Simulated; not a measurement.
# Sb2N2Zr2, a composed functional: a self-consistent calculation at fixed positions

Program: an electronic-structure code (development build), plane waves with its own PAW datasets. The cell is a known structure type with other elements put in, then strained and with its atoms displaced. It was generated, and needn't be a real material.

## Input

Lengths are in Å, energies in eV and positions fractional. Keys for the starting density, mixing and convergence are left out.

```yaml
crystal:
  lattice:
    - [1.805638, 3.099957, -0.023584]
    - [-1.854697, 3.128282, -0.05073]
    - [0.085832, -2.185894, 9.258571]
  atoms:
    - { symbol: Sb, position: [0.388486, 0.386266, 0.154457] }
    - { symbol: Sb, position: [0.694117, 0.55317, 0.853557] }
    - { symbol: "N", position: [0.195549, 0.22541, 0.618604] }
    - { symbol: "N", position: [0.770959, 0.790324, 0.393329] }
    - { symbol: Zr, position: [0.141217, 0.070904, 0.340783] }
    - { symbol: Zr, position: [0.888018, 0.875293, 0.6299] }
kpoints:
  mp_grid: { grid: [4, 4, 1], shift: [0, 0, 0] }
magnetization:
  spin_polarized: false
scf:
  occupations: { method: methfessel_paxton, width: 0.0114 }
hamiltonian:
  pseudopotentials: { kind: paw }
  xc: { exchange: pbe, correlation: pbe, exx: { coeff: 0.275 } }
basis:
  ecutwfc: 420
```

## Result

The hybrid ran on the mesh above. Its free energy and density were then corrected to a 6×6×2 mesh, by adding the change that a PBE run showed between the two meshes.

- Free energy: -22119.0926 eV per cell, -3686.5154 eV per atom (its zero depends on the PAW datasets)
- Valence electrons: 64
- k-points at the start of the run: 10
- Spin: not polarised

Electrons near each atom are the smooth valence density's integral over a sphere (radii in Å: Sb 1.40, N 1.02, Zr 1.40). The spheres may overlap, only waves up to 11 Å⁻¹ are summed, and the values aren't ionic charges.

| Atom | Electrons |
|---|---|
| Sb 1 | 13.27 |
| Sb 2 | 13.04 |
| N 3 | 5.03 |
| N 4 | 5.06 |
| Zr 5 | 10.51 |
| Zr 6 | 10.49 |

Long-wave Fourier components of the smooth valence density, as its integral over the cell times exp(-iG·r), in electrons:

| h k l | d, Å | Re | Im |
|---|---|---|---|
| 0 0 1 | 9.231 | -4.30 | -1.42 |
| 0 0 2 | 4.615 | -10.1 | -0.57 |
| 0 1 0 | 3.147 | -3.95 | -1.39 |
| 1 0 0 | 3.115 | 0.23 | 2.08 |
| 0 1 -1 | 3.113 | -8.13 | -0.38 |
| 1 1 -1 | 3.102 | -2.37 | 0.78 |
| 0 0 3 | 3.077 | -2.89 | 3.96 |
| 1 0 -1 | 3.056 | 1.67 | -2.48 |
| 1 1 0 | 3.022 | -2.92 | -0.32 |
| 1 1 -2 | 2.865 | -25.8 | 1.75 |
| 0 1 1 | 2.860 | -22.3 | -5.53 |
| 1 0 1 | 2.856 | -24.4 | 4.97 |
| 0 1 -2 | 2.785 | 10.5 | 3.22 |
| 1 0 -2 | 2.727 | 12.9 | 0.44 |

This state isn't known to be the ground state.
